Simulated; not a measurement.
# H8Li2B2, PBE: a self-consistent calculation at fixed positions

Program: an electronic-structure code (development build), plane waves with its own PAW datasets. The cell is strained, with displaced atoms. It was generated, and needn't be a real material.

## Input

Lengths are in Å, energies in eV and positions fractional. Keys for the starting density, mixing and convergence are left out.

```yaml
crystal:
  lattice:
    - [-6.369294, 0.056614, 0.165097]
    - [-0.04444, -2.535366, 2.614757]
    - [-0.091026, 2.466414, 2.545608]
  atoms:
    - { symbol: H, position: [0.739314, 0.196789, 0.782835] }
    - { symbol: H, position: [0.247989, 0.740371, 0.232207] }
    - { symbol: Li, position: [0.00933, 0.040767, 0.007873] }
    - { symbol: Li, position: [0.502014, 0.999181, 0.043374] }
    - { symbol: B, position: [0.762853, 0.033317, 0.462202] }
    - { symbol: B, position: [0.2619, 0.506236, 0.020645] }
    - { symbol: H, position: [0.889293, 0.83881, 0.47695] }
    - { symbol: H, position: [0.081106, 0.470601, 0.882329] }
    - { symbol: H, position: [0.587822, 0.823032, 0.457655] }
    - { symbol: H, position: [0.39784, 0.479398, 0.818063] }
    - { symbol: H, position: [0.751082, 0.26413, 0.256523] }
    - { symbol: H, position: [0.243975, 0.282684, 0.259435] }
kpoints:
  mp_grid: { grid: [3, 5, 5], shift: [0.0, 0.0, 0.0] }
magnetization:
  spin_polarized: false
scf:
  occupations: { method: cold, width: 0.1555 }
  lower_state_search: "off"
hamiltonian:
  pseudopotentials: { kind: paw }
  xc: pbe
basis:
  ecutwfc: 420
```

## Result

- Free energy: -850.2053 eV per cell, -70.8504 eV per atom (its zero depends on the PAW datasets)
- Energy extrapolated to zero smearing: -850.2053 eV per cell
- Valence electrons: 20
- k-points at the start of the run: 38
- Spin: not polarised

Electrons near each atom are the smooth valence density's integral over a sphere (radii in Å: H 0.66, Li 1.40, B 1.15). The spheres may overlap, only waves up to 11 Å⁻¹ are summed, and the values aren't ionic charges.

| Atom | Electrons |
|---|---|
| H 1 | 0.75 |
| H 2 | 0.83 |
| Li 3 | 3.04 |
| Li 4 | 3.03 |
| B 5 | 3.77 |
| B 6 | 3.88 |
| H 7 | 0.91 |
| H 8 | 0.76 |
| H 9 | 0.72 |
| H 10 | 0.87 |
| H 11 | 0.88 |
| H 12 | 0.83 |

Long-wave Fourier components of the smooth valence density, as its integral over the cell times exp(-iG·r), in electrons:

| h k l | d, Å | Re | Im |
|---|---|---|---|
| 1 0 0 | 6.362 | -0.01 | -0.05 |
| 0 1 0 | 3.640 | 3.18 | -1.25 |
| 0 0 1 | 3.539 | 3.55 | -2.03 |
| 1 1 0 | 3.191 | 1.05 | 4.14 |
| 2 0 0 | 3.181 | -1.30 | 0.24 |
| 1 0 1 | 3.160 | -0.40 | -4.23 |
| 1 -1 0 | 3.128 | -0.83 | 5.28 |
| 1 0 -1 | 3.030 | 0.57 | -4.59 |
| 0 1 1 | 2.577 | 0.14 | -2.73 |
| 0 1 -1 | 2.500 | -0.26 | 0.04 |
| 2 0 1 | 2.427 | 2.89 | 0.85 |
| 2 1 0 | 2.423 | 2.89 | 0.94 |
| 2 -1 0 | 2.368 | 3.16 | -1.33 |
| 1 -1 -1 | 2.346 | -0.66 | -0.05 |

This state isn't known to be the ground state.
